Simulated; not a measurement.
# Rh5B4Eu2, PBE: a self-consistent calculation at fixed positions

Program: an electronic-structure code (development build), plane waves with its own PAW datasets. The cell is strained, with displaced atoms. It was generated, and needn't be a real material.

## Input

Lengths are in Å, energies in eV and positions fractional. Keys for the starting density, mixing and convergence are left out.

```yaml
crystal:
  lattice:
    - [-5.357614, -0.108493, 0.05371]
    - [2.62386, 0.00169, 5.613953]
    - [2.776731, 5.057055, -0.073224]
  atoms:
    - { symbol: Rh, position: [0.447514, 0.993037, 0.982464] }
    - { symbol: B, position: [0.484644, 0.280128, 0.643122] }
    - { symbol: B, position: [0.737674, 0.252039, 0.351331] }
    - { symbol: B, position: [0.556128, 0.713349, 0.350803] }
    - { symbol: B, position: [0.209528, 0.772233, 0.687272] }
    - { symbol: Rh, position: [0.279095, 0.50974, 0.500773] }
    - { symbol: Rh, position: [0.717288, 0.480325, 0.462819] }
    - { symbol: Eu, position: [0.107835, 0.278164, 0.007452] }
    - { symbol: Eu, position: [0.785228, 0.666321, 0.954102] }
    - { symbol: Rh, position: [0.974335, 0.023944, 0.533666] }
    - { symbol: Rh, position: [0.465423, 0.978224, 0.482692] }
kpoints:
  mp_grid: { grid: [4, 3, 4], shift: [0.0, 0.5, 0.0] }
magnetization:
  spin_polarized: false
scf:
  occupations: { method: fermi_dirac }
  lower_state_search: "off"
hamiltonian:
  pseudopotentials: { kind: paw }
  xc: pbe
basis:
  ecutwfc: 420
```

## Result

- Free energy: -50160.8994 eV per cell, -4560.0818 eV per atom (its zero depends on the PAW datasets)
- Energy extrapolated to zero smearing: -50160.0596 eV per cell
- Valence electrons: 131
- k-points at the start of the run: 26
- Spin: not polarised

Electrons near each atom are the smooth valence density's integral over a sphere (radii in Å: Rh 1.40, B 1.15, Eu 1.40). The spheres may overlap, only waves up to 11 Å⁻¹ are summed, and the values aren't ionic charges.

| Atom | Electrons |
|---|---|
| Rh 1 | 16.53 |
| B 2 | 3.31 |
| B 3 | 3.75 |
| B 4 | 3.47 |
| B 5 | 3.11 |
| Rh 6 | 16.95 |
| Rh 7 | 17.45 |
| Eu 8 | 14.82 |
| Eu 9 | 14.88 |
| Rh 10 | 16.71 |
| Rh 11 | 16.79 |

Long-wave Fourier components of the smooth valence density, as its integral over the cell times exp(-iG·r), in electrons:

| h k l | d, Å | Re | Im |
|---|---|---|---|
| 0 1 0 | 5.639 | 4.42 | -2.20 |
| 0 0 1 | 4.999 | -20.7 | 3.21 |
| 1 0 -1 | 4.458 | 4.08 | -4.43 |
| 1 -1 -1 | 4.375 | -1.79 | -7.94 |
| 1 0 0 | 4.307 | -9.00 | -0.23 |
| 1 -1 0 | 4.282 | 2.16 | 0.44 |
| 0 1 -1 | 3.775 | 8.95 | -4.14 |
| 0 1 1 | 3.708 | 1.93 | 4.34 |
| 1 1 -1 | 2.998 | -29.6 | -9.67 |
| 1 1 0 | 2.934 | -16.5 | -15.9 |
| 1 -2 -1 | 2.923 | -26.6 | -5.64 |
| 1 -2 0 | 2.910 | -27.7 | 2.47 |
| 0 2 0 | 2.820 | 31.6 | -2.52 |
| 1 0 -2 | 2.809 | 5.97 | 6.11 |

This state isn't known to be the ground state.
